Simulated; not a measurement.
# Ca2Ti2Ge2O10, PBE: a self-consistent calculation at fixed positions

Program: an electronic-structure code (development build), plane waves with its own PAW datasets. The cell is a known structure type with other elements put in, then strained and with its atoms displaced. It was generated, and needn't be a real material.

## Input

Lengths are in Å, energies in eV and positions fractional. Keys for the starting density, mixing and convergence are left out.

```yaml
crystal:
  lattice:
    - [-7.053007, 0.006738, -0.036625]
    - [-1.297913, -4.35886, 3.028155]
    - [-1.306237, 4.371021, 3.042139]
  atoms:
    - { symbol: Ca, position: [0.748632, 0.826715, 0.690128] }
    - { symbol: Ca, position: [0.245817, 0.177925, 0.334558] }
    - { symbol: Ti, position: [0.49915, 0.491654, 0.012548] }
    - { symbol: Ti, position: [0.004413, 0.486757, 0.997643] }
    - { symbol: Ge, position: [0.242259, 0.834099, 0.674017] }
    - { symbol: Ge, position: [0.746087, 0.188598, 0.325418] }
    - { symbol: O, position: [0.252369, 0.419428, 0.061188] }
    - { symbol: O, position: [0.738557, 0.564275, 0.923402] }
    - { symbol: O, position: [0.088631, 0.130767, 0.748494] }
    - { symbol: O, position: [0.418724, 0.755994, 0.37063] }
    - { symbol: O, position: [0.919871, 0.870987, 0.243874] }
    - { symbol: O, position: [0.596949, 0.24962, 0.61241] }
    - { symbol: O, position: [0.617842, 0.192133, 0.112734] }
    - { symbol: O, position: [0.88904, 0.405662, 0.322458] }
    - { symbol: O, position: [0.391337, 0.80296, 0.891108] }
    - { symbol: O, position: [0.109508, 0.602398, 0.694569] }
kpoints:
  mp_grid: { grid: [3, 4, 4], shift: [0.5, 0.5, 0.5] }
magnetization:
  spin_polarized: false
scf:
  occupations: { method: fermi_dirac }
  lower_state_search: "off"
hamiltonian:
  pseudopotentials: { kind: paw }
  xc: pbe
basis:
  ecutwfc: 420
```

## Result

- Free energy: -22912.1050 eV per cell, -1432.0066 eV per atom (its zero depends on the PAW datasets)
- Energy extrapolated to zero smearing: -22912.1050 eV per cell
- Valence electrons: 132
- k-points at the start of the run: 24
- Spin: not polarised

Electrons near each atom are the smooth valence density's integral over a sphere (radii in Å: Ca 1.40, Ti 1.40, Ge 1.40, O 0.95). The spheres may overlap, only waves up to 11 Å⁻¹ are summed, and the values aren't ionic charges.

| Atom | Electrons |
|---|---|
| Ca 1 | 8.58 |
| Ca 2 | 8.56 |
| Ti 3 | 12.22 |
| Ti 4 | 12.03 |
| Ge 5 | 15.73 |
| Ge 6 | 16.35 |
| O 7 | 5.81 |
| O 8 | 5.80 |
| O 9 | 5.95 |
| O 10 | 5.84 |
| O 11 | 5.78 |
| O 12 | 5.95 |
| O 13 | 5.93 |
| O 14 | 5.83 |
| O 15 | 5.77 |
| O 16 | 5.81 |

Long-wave Fourier components of the smooth valence density, as the integral over the cell of the density times exp(-iG·r), in electrons:

| h k l | d, Å | Re | Im |
|---|---|---|---|
| 1 0 0 | 6.496 | 0.24 | 0.21 |
| 0 0 1 | 4.999 | 7.94 | 0.09 |
| 0 1 0 | 4.984 | -9.14 | -2.32 |
| 1 0 1 | 4.768 | 11.5 | 1.56 |
| 1 1 0 | 4.753 | 12.1 | -1.51 |
| 0 1 -1 | 4.365 | 0.52 | -0.84 |
| 1 -1 1 | 3.624 | 15.0 | 2.91 |
| 1 1 -1 | 3.622 | -14.7 | 2.54 |
| 1 0 -1 | 3.462 | -17.1 | -1.70 |
| 1 -1 0 | 3.458 | -16.4 | -1.17 |
| 1 1 1 | 3.291 | 0.31 | -0.28 |
| 2 0 0 | 3.248 | -14.3 | -3.48 |
| 2 0 1 | 3.239 | 35.5 | -1.58 |
| 2 1 0 | 3.233 | -35.7 | 1.59 |

This state isn't known to be the ground state.
